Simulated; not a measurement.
# LiB11N12, r2SCAN: a self-consistent calculation at fixed positions

Program: an electronic-structure code (development build), plane waves with its own PAW datasets. The cell is a crystal's, with a point defect. It was generated, and needn't be a real material.

## Input

Lengths are in Å, energies in eV and positions fractional. Keys for the starting density, mixing and convergence are left out.

```yaml
crystal:
  lattice:
    - [0.0, 3.61740266, 3.61740266]
    - [3.61740266, 0.0, 3.61740266]
    - [5.426104, 5.426104, 0.0]
  atoms:
    - { symbol: Li, position: [0.0, 0.0, 0.0] }
    - { symbol: B, position: [0.0, 0.0, 0.333333333] }
    - { symbol: B, position: [0.0, 0.0, 0.666666667] }
    - { symbol: B, position: [0.0, 0.5, 0.0] }
    - { symbol: B, position: [0.0, 0.5, 0.333333333] }
    - { symbol: B, position: [0.0, 0.5, 0.666666667] }
    - { symbol: B, position: [0.5, 0.0, 0.0] }
    - { symbol: B, position: [0.5, 0.0, 0.333333333] }
    - { symbol: B, position: [0.5, 0.0, 0.666666667] }
    - { symbol: B, position: [0.5, 0.5, 0.0] }
    - { symbol: B, position: [0.5, 0.5, 0.333333333] }
    - { symbol: B, position: [0.5, 0.5, 0.666666667] }
    - { symbol: "N", position: [0.131362476, 0.131362476, 0.087574984], spin: 0.25 }
    - { symbol: "N", position: [0.125, 0.125, 0.416666667] }
    - { symbol: "N", position: [0.131362476, 0.131362476, 0.737275048], spin: 0.25 }
    - { symbol: "N", position: [0.131362476, 0.605912572, 0.087574984], spin: 0.25 }
    - { symbol: "N", position: [0.125, 0.625, 0.416666667] }
    - { symbol: "N", position: [0.125, 0.625, 0.75] }
    - { symbol: "N", position: [0.605912572, 0.131362476, 0.087574984], spin: 0.25 }
    - { symbol: "N", position: [0.625, 0.125, 0.416666667] }
    - { symbol: "N", position: [0.625, 0.125, 0.75] }
    - { symbol: "N", position: [0.625, 0.625, 0.083333333] }
    - { symbol: "N", position: [0.625, 0.625, 0.416666667] }
    - { symbol: "N", position: [0.625, 0.625, 0.75] }
kpoints:
  mp_grid: { grid: [4, 4, 3], shift: [0.0, 0.0, 0.5] }
magnetization:
  spin_polarized: true
scf:
  occupations: { method: fermi_dirac, width: 0.0278 }
hamiltonian:
  pseudopotentials: { kind: paw }
  xc: r2scan
basis:
  ecutwfc: 500
total_charge: -1
```

## Result

- Free energy: -6558.5395 eV per cell, -273.2725 eV per atom (its zero depends on the PAW datasets)
- Energy extrapolated to zero smearing: -6558.5344 eV per cell
- Valence electrons: 97
- k-points at the start of the run: 17
- Spin: collinear
- Total spin moment of the cell: about 1.0 μB

Electrons near each atom are the smooth valence density's integral over a sphere (radii in Å: Li 1.40, B 1.15, N 1.02). The spheres may overlap, only waves up to 11 Å⁻¹ are summed, and the values aren't ionic charges. The spin moments are the program's own, from other spheres that don't overlap.

| Atom | Electrons | Spin moment, μB |
|---|---|---|
| Li 1 | 7.17 | 0.03 |
| B 2 | 4.37 | 0.00 |
| B 3 | 4.37 | 0.00 |
| B 4 | 4.39 | 0.00 |
| B 5 | 4.35 | 0.00 |
| B 6 | 4.36 | 0.00 |
| B 7 | 4.39 | 0.00 |
| B 8 | 4.35 | 0.00 |
| B 9 | 4.36 | 0.00 |
| B 10 | 4.40 | 0.00 |
| B 11 | 4.30 | 0.00 |
| B 12 | 4.30 | 0.00 |
| N 13 | 5.46 | 0.21 |
| N 14 | 5.56 | 0.04 |
| N 15 | 5.53 | 0.03 |
| N 16 | 5.47 | 0.18 |
| N 17 | 5.55 | 0.01 |
| N 18 | 5.55 | 0.00 |
| N 19 | 5.47 | 0.18 |
| N 20 | 5.55 | 0.01 |
| N 21 | 5.55 | 0.00 |
| N 22 | 5.54 | 0.02 |
| N 23 | 5.55 | 0.01 |
| N 24 | 5.55 | 0.00 |

Long-wave Fourier components of the smooth valence density, as its integral over the cell times exp(-iG·r), in electrons:

| h k l | d, Å | Re | Im |
|---|---|---|---|
| 0 0 1 | 6.266 | -0.20 | -0.31 |
| 1 1 1 | 4.430 | -0.19 | 0.52 |
| 0 1 1 | 4.177 | -0.48 | -0.09 |
| 1 0 1 | 4.177 | -0.48 | -0.09 |
| 0 1 0 | 4.177 | -0.06 | -0.86 |
| 1 0 0 | 4.177 | -0.06 | -0.86 |
| 1 1 2 | 3.617 | 0.01 | 0.78 |
| 1 1 0 | 3.617 | -0.67 | -0.05 |
| 0 0 2 | 3.133 | 0.22 | -0.97 |
| 0 1 2 | 3.039 | -0.47 | -0.02 |
| 1 0 2 | 3.039 | -0.47 | -0.02 |
| 0 1 -1 | 3.039 | 0.31 | -0.33 |
| 1 0 -1 | 3.039 | 0.31 | -0.33 |
| 1 1 3 | 2.558 | 0.95 | 0.00 |

This state isn't known to be the ground state.
